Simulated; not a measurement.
# ErO4Sb2Br, PBE: a self-consistent calculation at fixed positions

Program: an electronic-structure code (development build), plane waves with its own PAW datasets. The cell is a known structure type with other elements put in, then strained and with its atoms displaced. It was generated, and needn't be a real material.

## Input

Lengths are in Å, energies in eV and positions fractional. Keys for the starting density, mixing and convergence are left out.

```yaml
crystal:
  lattice:
    - [3.840959, 0.005338, 0.001201]
    - [0.005338, 3.846266, 0.006104]
    - [0.002776, 0.014106, 8.876519]
  atoms:
    - { symbol: Er, position: [0.999747, 0.96817, 0.004416] }
    - { symbol: O, position: [0.48656, 0.991473, 0.853885] }
    - { symbol: O, position: [0.009817, 0.473483, 0.850646] }
    - { symbol: O, position: [0.483349, 0.00283, 0.150737] }
    - { symbol: O, position: [0.977778, 0.521801, 0.155688] }
    - { symbol: Sb, position: [0.477408, 0.507498, 0.719172] }
    - { symbol: Sb, position: [0.496305, 0.478701, 0.275118] }
    - { symbol: Br, position: [0.014943, 0.02145, 0.501733] }
kpoints:
  mp_grid: { grid: [5, 5, 2], shift: [0.5, 0.5, 0.5] }
magnetization:
  spin_polarized: false
scf:
  occupations: { method: fermi_dirac }
  lower_state_search: "off"
hamiltonian:
  pseudopotentials: { kind: paw }
  xc: pbe
basis:
  ecutwfc: 420
```

## Result

- Free energy: -30111.9467 eV per cell, -3763.9933 eV per atom (its zero depends on the PAW datasets)
- Energy extrapolated to zero smearing: -30111.6538 eV per cell
- Valence electrons: 83
- k-points at the start of the run: 25
- Spin: not polarised

Electrons near each atom are the smooth valence density's integral over a sphere (radii in Å: Er 1.40, O 0.95, Sb 1.40, Br 1.40). The spheres may overlap, only waves up to 11 Å⁻¹ are summed, and the values aren't ionic charges.

| Atom | Electrons |
|---|---|
| Er 1 | 20.11 |
| O 2 | 5.65 |
| O 3 | 5.66 |
| O 4 | 5.69 |
| O 5 | 5.70 |
| Sb 6 | 12.87 |
| Sb 7 | 12.95 |
| Br 8 | 6.07 |

Long-wave Fourier components of the smooth valence density, as its integral over the cell times exp(-iG·r), in electrons:

| h k l | d, Å | Re | Im |
|---|---|---|---|
| 0 0 1 | 8.877 | 23.1 | -0.81 |
| 0 0 2 | 4.438 | -5.38 | -1.56 |
| 0 1 0 | 3.846 | -0.12 | 1.89 |
| 1 0 0 | 3.841 | 0.10 | -2.62 |
| 0 1 1 | 3.533 | 15.1 | 3.41 |
| 1 0 1 | 3.526 | 17.4 | 0.09 |
| 0 1 -1 | 3.525 | 16.5 | 4.14 |
| 1 0 -1 | 3.524 | 13.8 | 0.58 |
| 0 0 3 | 2.959 | 3.31 | 0.26 |
| 0 1 2 | 2.911 | 34.5 | 2.83 |
| 1 0 2 | 2.905 | 32.7 | 0.91 |
| 1 0 -2 | 2.904 | 31.9 | 1.41 |
| 0 1 -2 | 2.902 | 31.3 | 3.38 |
| 1 1 0 | 2.722 | 14.8 | 2.81 |

This state isn't known to be the ground state.
